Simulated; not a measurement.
# NdSi6, PBE: a self-consistent calculation at fixed positions

Program: an electronic-structure code (development build), plane waves with its own PAW datasets. The cell is disordered. It was generated, and needn't be a real material.

## Input

Lengths are in Å, energies in eV and positions fractional. Keys for the starting density, mixing and convergence are left out.

```yaml
crystal:
  lattice:
    - [6.16651, -0.602833, -0.792401]
    - [0.060388, 5.903885, 0.611592]
    - [-0.050463, -0.207036, 3.784746]
  atoms:
    - { symbol: Nd, position: [0.689292, 0.002057, 0.4811] }
    - { symbol: Si, position: [0.417213, 0.403684, 0.663209] }
    - { symbol: Si, position: [0.136779, 0.313966, 0.152747] }
    - { symbol: Si, position: [0.727504, 0.596351, 0.039207] }
    - { symbol: Si, position: [0.113477, 0.813728, 0.348055] }
    - { symbol: Si, position: [0.939628, 0.465967, 0.599969] }
    - { symbol: Si, position: [0.299729, 0.013843, 0.880263] }
kpoints:
  mp_grid: { grid: [3, 3, 5], shift: [0.0, 0.0, 0.0] }
magnetization:
  spin_polarized: false
scf:
  occupations: { method: fermi_dirac }
  lower_state_search: "off"
hamiltonian:
  pseudopotentials: { kind: paw }
  xc: pbe
basis:
  ecutwfc: 420
```

## Result

- Free energy: -11143.0562 eV per cell, -1591.8652 eV per atom (its zero depends on the PAW datasets)
- Energy extrapolated to zero smearing: -11142.7289 eV per cell
- Valence electrons: 38
- k-points at the start of the run: 23
- Spin: not polarised

Electrons near each atom are the smooth valence density's integral over a sphere (radii in Å: Nd 1.40, Si 1.40). The spheres may overlap, only waves up to 11 Å⁻¹ are summed, and the values aren't ionic charges.

| Atom | Electrons |
|---|---|
| Nd 1 | 11.53 |
| Si 2 | 3.23 |
| Si 3 | 3.38 |
| Si 4 | 3.32 |
| Si 5 | 3.29 |
| Si 6 | 3.53 |
| Si 7 | 3.42 |

Long-wave Fourier components of the smooth valence density, as its integral over the cell times exp(-iG·r), in electrons:

| h k l | d, Å | Re | Im |
|---|---|---|---|
| 1 0 0 | 6.162 | -1.21 | 6.06 |
| 0 1 0 | 5.903 | 6.43 | -0.96 |
| 1 -1 0 | 4.477 | -2.32 | 4.23 |
| 1 1 0 | 4.077 | -5.86 | 5.56 |
| 0 0 1 | 3.754 | -7.55 | -0.52 |
| 1 0 -1 | 3.410 | 0.87 | -4.86 |
| 0 1 1 | 3.220 | -5.11 | -1.31 |
| 0 1 -1 | 3.118 | -6.94 | 1.34 |
| 2 0 0 | 3.081 | -5.44 | -4.75 |
| 1 -1 -1 | 3.066 | 2.47 | -6.35 |
| 1 0 1 | 3.035 | 2.22 | -7.36 |
| 0 2 0 | 2.951 | 7.56 | 1.60 |
| 1 1 -1 | 2.851 | 0.18 | -7.48 |
| 2 -1 0 | 2.843 | -5.92 | -4.17 |

This state isn't known to be the ground state.
